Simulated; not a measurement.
# Pt6As4Yb, PBE: a self-consistent calculation at fixed positions

Program: an electronic-structure code (development build), plane waves with its own PAW datasets. The cell is a known structure type with other elements put in, then strained and with its atoms displaced. It was generated, and needn't be a real material.

## Input

Lengths are in Å, energies in eV and positions fractional. Keys for the starting density, mixing and convergence are left out.

```yaml
crystal:
  lattice:
    - [7.525994, -0.0367, 0.099915]
    - [-3.79478, 6.547182, -0.045676]
    - [0.052051, 0.002575, 3.882082]
  atoms:
    - { symbol: Pt, position: [0.194698, 0.802868, 0.491089] }
    - { symbol: Pt, position: [0.586608, 0.794959, 0.495876] }
    - { symbol: Pt, position: [0.19697, 0.396669, 0.474856] }
    - { symbol: As, position: [0.832258, 0.179986, 0.534354] }
    - { symbol: As, position: [0.378965, 0.183942, 0.514553] }
    - { symbol: As, position: [0.825198, 0.623714, 0.505275] }
    - { symbol: As, position: [0.340053, 0.681575, 0.005029] }
    - { symbol: Yb, position: [0.992812, 0.007707, 0.042967] }
    - { symbol: Pt, position: [0.535296, 0.467866, 0.980774] }
    - { symbol: Pt, position: [0.937449, 0.467624, 0.968858] }
    - { symbol: Pt, position: [0.53038, 0.079764, 0.980787] }
kpoints:
  mp_grid: { grid: [3, 3, 5], shift: [0.0, 0.5, 0.5] }
magnetization:
  spin_polarized: false
scf:
  occupations: { method: fermi_dirac }
  lower_state_search: "off"
hamiltonian:
  pseudopotentials: { kind: paw }
  xc: pbe
basis:
  ecutwfc: 420
```

## Result

- Free energy: -108361.1272 eV per cell, -9851.0116 eV per atom (its zero depends on the PAW datasets)
- Energy extrapolated to zero smearing: -108360.9908 eV per cell
- Valence electrons: 192
- k-points at the start of the run: 23
- Spin: not polarised

Electrons near each atom are the smooth valence density's integral over a sphere (radii in Å: Pt 1.40, As 1.40, Yb 1.40). The spheres may overlap, only waves up to 11 Å⁻¹ are summed, and the values aren't ionic charges.

| Atom | Electrons |
|---|---|
| Pt 1 | 17.15 |
| Pt 2 | 17.09 |
| Pt 3 | 17.10 |
| As 4 | 14.37 |
| As 5 | 14.30 |
| As 6 | 14.28 |
| As 7 | 14.46 |
| Yb 8 | 22.06 |
| Pt 9 | 16.96 |
| Pt 10 | 17.02 |
| Pt 11 | 17.02 |

Long-wave Fourier components of the smooth valence density, as its integral over the cell times exp(-iG·r), in electrons:

| h k l | d, Å | Re | Im |
|---|---|---|---|
| 1 -1 0 | 6.547 | -4.62 | 4.94 |
| 0 1 0 | 6.529 | -2.80 | 2.78 |
| 1 0 0 | 6.492 | -2.10 | -5.13 |
| 0 0 1 | 3.881 | -5.06 | 1.10 |
| 1 -2 0 | 3.784 | 4.40 | 4.64 |
| 2 -1 0 | 3.762 | 3.56 | 4.92 |
| 1 1 0 | 3.752 | 4.69 | -2.35 |
| 1 -1 1 | 3.372 | 3.87 | -11.6 |
| 1 0 1 | 3.367 | -6.83 | 0.75 |
| 0 1 1 | 3.338 | 4.67 | -9.98 |
| 0 1 -1 | 3.334 | -3.36 | -0.69 |
| 1 -1 -1 | 3.306 | -2.56 | 4.20 |
| 1 0 -1 | 3.297 | 4.00 | 10.9 |
| 2 -2 0 | 3.273 | 3.24 | -2.39 |

This state isn't known to be the ground state.
